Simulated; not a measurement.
# Se4Hg2, r2SCAN +U with spin-orbit coupling: a self-consistent calculation at fixed positions

Program: an electronic-structure code (development build), plane waves with its own PAW datasets. The cell is a known structure type with other elements put in, then strained and with its atoms displaced. It was generated, and needn't be a real material.

## Input

Lengths are in Å, energies in eV and positions fractional. Keys for the starting density, mixing and convergence are left out.

```yaml
crystal:
  lattice:
    - [4.25033, 0.041538, 0.027692]
    - [0.041538, 3.938099, 0.074465]
    - [0.056499, 0.151927, 8.465836]
  atoms:
    - { symbol: Se, position: [0.034679, 0.015177, 0.025868] }
    - { symbol: Se, position: [0.505839, 0.498417, 0.004857] }
    - { symbol: Se, position: [0.51511, 0.021845, 0.609167] }
    - { symbol: Se, position: [0.94948, 0.470304, 0.369211] }
    - { symbol: Hg, position: [0.458749, 0.019397, 0.277709] }
    - { symbol: Hg, position: [0.981471, 0.520392, 0.718783] }
kpoints:
  mp_grid: { grid: [4, 5, 2], shift: [0.0, 0.0, 0.0] }
magnetization:
  noncollinear: true
  spin_orbit: true
scf:
  occupations: { method: fermi_dirac, width: 0.034 }
hamiltonian:
  pseudopotentials: { kind: paw_fr }
  xc: r2scan
  hubbard:
    projectors: all-electron-ortho-atomic
    sites: [{ species: Hg, l: d, u_eff: 9.96 }]
total_charge: -1
basis:
  ecutwfc: 500
```

## Result

- Free energy: -49492.1184 eV per cell, -8248.6864 eV per atom (its zero depends on the PAW datasets)
- Energy extrapolated to zero smearing: -49492.1067 eV per cell
- Valence electrons: 105
- k-points at the start of the run: 22
- Spin: spinor wavefunctions, with every site's spin moment under 0.01 μB

Electrons near each atom are the smooth valence density's integral over a sphere (radii in Å: Se 1.40, Hg 1.40). The spheres may overlap, only waves up to 11 Å⁻¹ are summed, and the values aren't ionic charges.

| Atom | Electrons |
|---|---|
| Se 1 | 14.87 |
| Se 2 | 14.88 |
| Se 3 | 14.92 |
| Se 4 | 14.97 |
| Hg 5 | 18.55 |
| Hg 6 | 18.48 |

Eigenvalues of the Hubbard occupation matrices (spin and orbital together):

- Hg 5 5d: 1.00 1.00 1.00 1.00 1.00 1.00 1.00 1.00 1.00 1.00
- Hg 6 5d: 1.00 1.00 1.00 1.00 1.00 1.00 1.00 1.00 1.00 1.00

Long-wave Fourier components of the smooth valence density, as its integral over the cell times exp(-iG·r), in electrons:

| h k l | d, Å | Re | Im |
|---|---|---|---|
| 0 0 1 | 8.461 | 1.03 | -4.47 |
| 1 0 0 | 4.249 | -0.47 | 0.79 |
| 0 0 2 | 4.231 | -2.29 | -5.28 |
| 0 1 0 | 3.936 | 0.01 | -5.26 |
| 1 0 1 | 3.817 | -3.00 | 4.82 |
| 1 0 -1 | 3.778 | 4.35 | -15.5 |
| 0 1 1 | 3.619 | -5.37 | -11.6 |
| 0 1 -1 | 3.519 | 3.15 | 14.3 |
| 1 0 2 | 3.017 | -5.26 | 9.20 |
| 1 0 -2 | 2.979 | -2.33 | -9.55 |
| 0 1 2 | 2.936 | 3.40 | -16.1 |
| 1 1 0 | 2.917 | -23.2 | -7.82 |
| 1 -1 0 | 2.859 | -22.7 | -11.0 |
| 0 1 -2 | 2.830 | 0.73 | 13.4 |

This state isn't known to be the ground state.
